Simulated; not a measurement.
# GeAsHf, PBE: a self-consistent calculation at fixed positions

Program: an electronic-structure code (development build), plane waves with its own PAW datasets. The cell is a known structure type with other elements put in, then strained and with its atoms displaced. It was generated, and needn't be a real material.

## Input

Lengths are in Å, energies in eV and positions fractional. Keys for the starting density, mixing and convergence are left out.

```yaml
crystal:
  lattice:
    - [2.03313, 3.496745, 0.022616]
    - [-2.078055, 3.522683, 0.072286]
    - [-0.08054, 0.088843, 6.478535]
  atoms:
    - { symbol: Ge, position: [0.333395, 0.330943, 0.230658] }
    - { symbol: As, position: [0.389419, 0.306527, 0.643465] }
    - { symbol: Hf, position: [0.045009, 0.984626, 0.007698] }
kpoints:
  mp_grid: { grid: [5, 5, 3], shift: [0.0, 0.5, 0.0] }
magnetization:
  spin_polarized: false
scf:
  occupations: { method: fermi_dirac }
  lower_state_search: "off"
hamiltonian:
  pseudopotentials: { kind: paw }
  xc: pbe
basis:
  ecutwfc: 420
```

## Result

- Free energy: -24870.7653 eV per cell, -8290.2551 eV per atom (its zero depends on the PAW datasets)
- Energy extrapolated to zero smearing: -24870.7093 eV per cell
- Valence electrons: 55
- k-points at the start of the run: 38
- Spin: not polarised

Electrons near each atom are the smooth valence density's integral over a sphere (radii in Å: Ge 1.40, As 1.40, Hf 1.40). The spheres may overlap, only waves up to 11 Å⁻¹ are summed, and the values aren't ionic charges.

| Atom | Electrons |
|---|---|
| Ge 1 | 12.90 |
| As 2 | 13.64 |
| Hf 3 | 23.67 |

Long-wave Fourier components of the smooth valence density, as its integral over the cell times exp(-iG·r), in electrons:

| h k l | d, Å | Re | Im |
|---|---|---|---|
| 0 0 1 | 6.475 | 16.4 | -3.16 |
| 0 1 0 | 3.566 | 9.99 | -17.7 |
| 1 0 0 | 3.528 | 4.55 | -21.4 |
| 1 1 0 | 3.509 | 9.56 | 15.8 |
| 0 0 2 | 3.238 | 5.71 | -14.6 |
| 0 1 1 | 3.170 | 18.5 | 7.75 |
| 1 1 1 | 3.120 | 19.5 | -6.67 |
| 1 0 -1 | 3.107 | 24.8 | 0.10 |
| 1 0 1 | 3.088 | 17.5 | -4.04 |
| 0 1 -1 | 3.078 | 19.9 | 5.34 |
| 1 1 -1 | 3.050 | 17.9 | -9.52 |
| 0 1 2 | 2.439 | 9.94 | 12.9 |
| 1 1 2 | 2.412 | 28.5 | -9.08 |
| 1 0 -2 | 2.394 | 27.0 | -1.75 |

This state isn't known to be the ground state.
